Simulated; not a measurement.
# Bi2Cl4Ag2S2, r2SCAN: a self-consistent calculation at fixed positions

Program: an electronic-structure code (development build), plane waves with its own PAW datasets. The cell is a crystal's, with a point defect. It was generated, and needn't be a real material.

## Input

Lengths are in Å, energies in eV and positions fractional. Keys for the starting density, mixing and convergence are left out.

```yaml
crystal:
  lattice:
    - [3.980492, -0.004077, -0.004674]
    - [1.997284, -6.880512, -0.007261]
    - [0.010387, -0.006337, -8.867323]
  atoms:
    - { symbol: Bi, position: [0.328456, 0.32196, 0.433061] }
    - { symbol: Cl, position: [0.664425, 0.694982, 0.944546] }
    - { symbol: Cl, position: [0.651519, 0.685575, 0.557574] }
    - { symbol: Cl, position: [0.334293, 0.315852, 0.056928] }
    - { symbol: Bi, position: [0.280583, 0.410709, 0.750802] }
    - { symbol: Cl, position: [0.676114, 0.584885, 0.248844] }
    - { symbol: Ag, position: [0.984172, 0.013853, 0.498526] }
    - { symbol: Ag, position: [0.99557, 0.004409, 0.006558] }
    - { symbol: S, position: [0.917264, 0.163186, 0.748651] }
    - { symbol: S, position: [0.075988, 0.84275, 0.250718] }
kpoints:
  mp_grid: { grid: [5, 3, 2], shift: [0.0, 0.5, 0.5] }
magnetization:
  spin_polarized: false
scf:
  occupations: { method: fermi_dirac }
  lower_state_search: "off"
hamiltonian:
  pseudopotentials: { kind: paw }
  xc: r2scan
basis:
  ecutwfc: 500
```

## Result

- Free energy: -46176.8895 eV per cell, -4617.6889 eV per atom (its zero depends on the PAW datasets)
- Energy extrapolated to zero smearing: -46176.7646 eV per cell
- Valence electrons: 108
- k-points at the start of the run: 15
- Spin: not polarised

Electrons near each atom are the smooth valence density's integral over a sphere (radii in Å: Bi 1.40, Cl 1.28, Ag 1.40, S 1.32). The spheres may overlap, only waves up to 11 Å⁻¹ are summed, and the values aren't ionic charges.

| Atom | Electrons |
|---|---|
| Bi 1 | 12.66 |
| Cl 2 | 6.14 |
| Cl 3 | 6.17 |
| Cl 4 | 6.15 |
| Bi 5 | 12.69 |
| Cl 6 | 6.05 |
| Ag 7 | 18.01 |
| Ag 8 | 17.89 |
| S 9 | 5.38 |
| S 10 | 5.08 |

Long-wave Fourier components of the smooth valence density, as its integral over the cell times exp(-iG·r), in electrons:

| h k l | d, Å | Re | Im |
|---|---|---|---|
| 0 0 1 | 8.867 | -6.20 | 2.91 |
| 0 1 0 | 6.878 | 11.3 | -11.5 |
| 0 1 1 | 5.439 | 9.76 | 1.30 |
| 0 1 -1 | 5.431 | -4.20 | 10.7 |
| 0 0 2 | 4.434 | 25.9 | 3.47 |
| 1 1 0 | 3.826 | 17.8 | 8.69 |
| 1 0 0 | 3.822 | 19.4 | -8.17 |
| 0 1 2 | 3.729 | 33.5 | -3.83 |
| 0 1 -2 | 3.724 | 26.5 | 1.35 |
| 1 1 1 | 3.516 | -0.86 | -5.68 |
| 1 0 1 | 3.512 | 4.73 | 3.28 |
| 1 1 -1 | 3.509 | 4.88 | -1.01 |
| 1 0 -1 | 3.507 | -0.35 | 2.79 |
| 0 2 0 | 3.439 | 15.9 | 5.69 |

This state isn't known to be the ground state.
